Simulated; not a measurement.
# As8Zn8, r2SCAN: a self-consistent calculation at fixed positions

Program: an electronic-structure code (development build), plane waves with its own PAW datasets. The cell matches entry 4340531 of the Crystallography Open Database, at 1.011 times its volume per atom.

## Input

Lengths are in Å, energies in eV and positions fractional. Keys for the starting density, mixing and convergence are left out.

```yaml
crystal:
  lattice:
    - [5.68066984, 0.0, 0.0]
    - [0.0, 7.30307323, 0.0]
    - [0.0, 0.0, 7.58656984]
  atoms:
    - { symbol: As, position: [0.13827, 0.07273, 0.10086] }
    - { symbol: As, position: [0.36173, 0.92727, 0.60086] }
    - { symbol: As, position: [0.63827, 0.42727, 0.89914] }
    - { symbol: As, position: [0.86173, 0.57273, 0.39914] }
    - { symbol: As, position: [0.86173, 0.92727, 0.89914] }
    - { symbol: As, position: [0.63827, 0.07273, 0.39914] }
    - { symbol: As, position: [0.36173, 0.57273, 0.10086] }
    - { symbol: As, position: [0.13827, 0.42727, 0.60086] }
    - { symbol: Zn, position: [0.54016, 0.61934, 0.63509] }
    - { symbol: Zn, position: [0.95984, 0.38066, 0.13509] }
    - { symbol: Zn, position: [0.04016, 0.88066, 0.36491] }
    - { symbol: Zn, position: [0.45984, 0.11934, 0.86491] }
    - { symbol: Zn, position: [0.45984, 0.38066, 0.36491] }
    - { symbol: Zn, position: [0.04016, 0.61934, 0.86491] }
    - { symbol: Zn, position: [0.95984, 0.11934, 0.63509] }
    - { symbol: Zn, position: [0.54016, 0.88066, 0.13509] }
kpoints:
  mp_grid: { grid: [3, 3, 3], shift: [0.5, 0.0, 0.0] }
magnetization:
  spin_polarized: false
scf:
  occupations: { method: fermi_dirac }
  lower_state_search: "off"
hamiltonian:
  pseudopotentials: { kind: paw }
  xc: r2scan
basis:
  ecutwfc: 500
```

## Result

- Free energy: -65525.0955 eV per cell, -4095.3185 eV per atom (its zero depends on the PAW datasets)
- Energy extrapolated to zero smearing: -65525.0943 eV per cell
- Valence electrons: 216
- k-points at the start of the run: 8
- Spin: not polarised

Electrons near each atom are the smooth valence density's integral over a sphere (radii in Å: As 1.40, Zn 1.40). The spheres may overlap, only waves up to 11 Å⁻¹ are summed, and the values aren't ionic charges.

| Atom | Electrons |
|---|---|
| As 1 | 14.20 |
| As 2 | 14.20 |
| As 3 | 14.20 |
| As 4 | 14.20 |
| As 5 | 14.20 |
| As 6 | 14.20 |
| As 7 | 14.20 |
| As 8 | 14.20 |
| Zn 9 | 11.27 |
| Zn 10 | 11.27 |
| Zn 11 | 11.27 |
| Zn 12 | 11.27 |
| Zn 13 | 11.27 |
| Zn 14 | 11.27 |
| Zn 15 | 11.27 |
| Zn 16 | 11.27 |

Long-wave Fourier components of the smooth valence density, as its integral over the cell times exp(-iG·r), in electrons:

| h k l | d, Å | Re | Im |
|---|---|---|---|
| 1 1 1 | 3.860 | 7.71 | 0.00 |
| 1 1 -1 | 3.860 | 7.71 | 0.00 |
| 1 -1 1 | 3.860 | 7.71 | 0.00 |
| 1 -1 -1 | 3.860 | 7.71 | 0.00 |
| 0 0 2 | 3.793 | 18.0 | 0.00 |
| 0 2 0 | 3.651 | 60.4 | 0.00 |
| 0 2 1 | 3.290 | 12.9 | 0.00 |
| 0 2 -1 | 3.290 | -12.9 | 0.00 |
| 1 0 2 | 3.155 | -43.6 | 0.00 |
| 1 0 -2 | 3.155 | 43.6 | 0.00 |
| 1 1 2 | 2.896 | -64.8 | 0.00 |
| 1 1 -2 | 2.896 | 64.8 | 0.00 |
| 1 -1 2 | 2.896 | 64.8 | 0.00 |
| 1 -1 -2 | 2.896 | -64.8 | 0.00 |

This state isn't known to be the ground state.
